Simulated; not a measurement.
# In4S4, a composed functional: a self-consistent calculation at fixed positions

Program: an electronic-structure code (development build), plane waves with its own PAW datasets. The cell is strained, with displaced atoms. It was generated, and needn't be a real material.

## Input

Lengths are in Å, energies in eV and positions fractional. Keys for the starting density, mixing and convergence are left out.

```yaml
crystal:
  lattice:
    - [3.836431, -0.013478, 0.012375]
    - [-0.037567, 10.827777, 0.057697]
    - [-0.046453, 0.020865, 3.867328]
  atoms:
    - { symbol: In, position: [0.040168, 0.101777, 0.953411] }
    - { symbol: In, position: [0.362396, 0.61809, 0.534107] }
    - { symbol: In, position: [0.872337, 0.869582, 0.051582] }
    - { symbol: In, position: [0.622446, 0.389528, 0.463257] }
    - { symbol: S, position: [0.990604, 0.334429, 0.044504] }
    - { symbol: S, position: [0.501267, 0.838193, 0.511838] }
    - { symbol: S, position: [0.959761, 0.628806, 0.069435] }
    - { symbol: S, position: [0.546195, 0.141369, 0.494696] }
kpoints:
  mp_grid: { grid: [3, 1, 3], shift: [0, 0, 0] }
magnetization:
  spin_polarized: false
scf:
  occupations: { method: cold, width: 0.0497 }
hamiltonian:
  pseudopotentials: { kind: paw }
  xc:
    exchange: pbe
    correlation: pbe
    exx: [{ coeff: 0.317, omega: 0.724 }, { coeff: 0.091 }]
basis:
  ecutwfc: 420
```

## Result

The hybrid ran on the mesh above. Its free energy and density were then corrected to a 5×2×5 mesh, by adding the change that a PBE run showed between the two meshes.

- Free energy: -26022.4864 eV per cell, -3252.8108 eV per atom (its zero depends on the PAW datasets)
- Valence electrons: 76
- k-points at the start of the run: 5
- Spin: not polarised

Electrons near each atom are the smooth valence density's integral over a sphere (radii in Å: In 1.40, S 1.32). The spheres may overlap, only waves up to 11 Å⁻¹ are summed, and the values aren't ionic charges.

| Atom | Electrons |
|---|---|
| In 1 | 11.47 |
| In 2 | 11.64 |
| In 3 | 11.64 |
| In 4 | 11.60 |
| S 5 | 5.51 |
| S 6 | 5.55 |
| S 7 | 5.48 |
| S 8 | 5.37 |

Long-wave Fourier components of the smooth valence density, as its integral over the cell times exp(-iG·r), in electrons:

| h k l | d, Å | Re | Im |
|---|---|---|---|
| 0 1 0 | 10.827 | -0.48 | 1.70 |
| 0 2 0 | 5.414 | -0.26 | -0.70 |
| 0 0 1 | 3.867 | -0.89 | -2.84 |
| 1 0 0 | 3.836 | 2.66 | 5.85 |
| 0 1 1 | 3.654 | 18.3 | 1.71 |
| 0 1 -1 | 3.630 | 16.4 | -1.97 |
| 1 -1 0 | 3.624 | 9.24 | 4.02 |
| 0 3 0 | 3.609 | -0.57 | -2.43 |
| 1 1 0 | 3.608 | 14.8 | 1.41 |
| 0 2 1 | 3.163 | 7.30 | 1.54 |
| 1 -2 0 | 3.140 | 18.1 | 1.54 |
| 0 2 -1 | 3.131 | -7.22 | -0.64 |
| 1 2 0 | 3.120 | -16.7 | -3.21 |
| 1 0 -1 | 2.736 | 24.3 | 4.62 |

This state isn't known to be the ground state.
